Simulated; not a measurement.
# Zr2SeN2, PBE: a self-consistent calculation at fixed positions

Program: an electronic-structure code (development build), plane waves with its own PAW datasets. The cell is a known structure type with other elements put in, at an estimated volume. It was generated, and needn't be a real material.

## Input

Lengths are in Å, energies in eV and positions fractional. Keys for the starting density, mixing and convergence are left out.

```yaml
crystal:
  lattice:
    - [1.855258, 3.213399, 0.0]
    - [-1.855258, 3.213399, 0.0]
    - [0.0, 0.0, 6.599674]
  atoms:
    - { symbol: Zr, position: [0.6667, 0.6666, 0.2793] }
    - { symbol: Zr, position: [0.3333, 0.3334, 0.7207] }
    - { symbol: Se, position: [0.0, 0.0, 0.0] }
    - { symbol: "N", position: [0.6667, 0.6666, 0.6287] }
    - { symbol: "N", position: [0.3333, 0.3334, 0.3713] }
kpoints:
  mp_grid: { grid: [6, 6, 3], shift: [0.0, 0.0, 0.5] }
magnetization:
  spin_polarized: false
scf:
  occupations: { method: fermi_dirac }
  lower_state_search: "off"
hamiltonian:
  pseudopotentials: { kind: paw }
  xc: pbe
basis:
  ecutwfc: 420
```

## Result

- Free energy: -14612.0775 eV per cell, -2922.4155 eV per atom (its zero depends on the PAW datasets)
- Energy extrapolated to zero smearing: -14612.0773 eV per cell
- Valence electrons: 50
- k-points at the start of the run: 34
- Spin: not polarised

Electrons near each atom are the smooth valence density's integral over a sphere (radii in Å: Zr 1.40, Se 1.40, N 1.02). The spheres may overlap, only waves up to 11 Å⁻¹ are summed, and the values aren't ionic charges.

| Atom | Electrons |
|---|---|
| Zr 1 | 10.04 |
| Zr 2 | 10.04 |
| Se 3 | 15.30 |
| N 4 | 4.88 |
| N 5 | 4.88 |

Long-wave Fourier components of the smooth valence density, as its integral over the cell times exp(-iG·r), in electrons:

| h k l | d, Å | Re | Im |
|---|---|---|---|
| 0 0 1 | 6.600 | 4.43 | 0.00 |
| 0 0 2 | 3.300 | -0.90 | 0.00 |
| 0 1 0 | 3.213 | 1.36 | 0.00 |
| 1 0 0 | 3.213 | 1.37 | 0.00 |
| 1 1 0 | 3.213 | 1.37 | 0.00 |
| 0 1 1 | 2.889 | 19.3 | 0.00 |
| 0 1 -1 | 2.889 | 8.80 | 0.00 |
| 1 0 1 | 2.889 | 19.3 | 0.00 |
| 1 0 -1 | 2.889 | 8.80 | 0.00 |
| 1 1 1 | 2.889 | 8.80 | 0.00 |
| 1 1 -1 | 2.889 | 19.3 | 0.00 |
| 0 1 2 | 2.302 | 14.8 | 0.00 |
| 0 1 -2 | 2.302 | 11.0 | 0.00 |
| 1 0 2 | 2.302 | 14.8 | 0.00 |

This state isn't known to be the ground state.
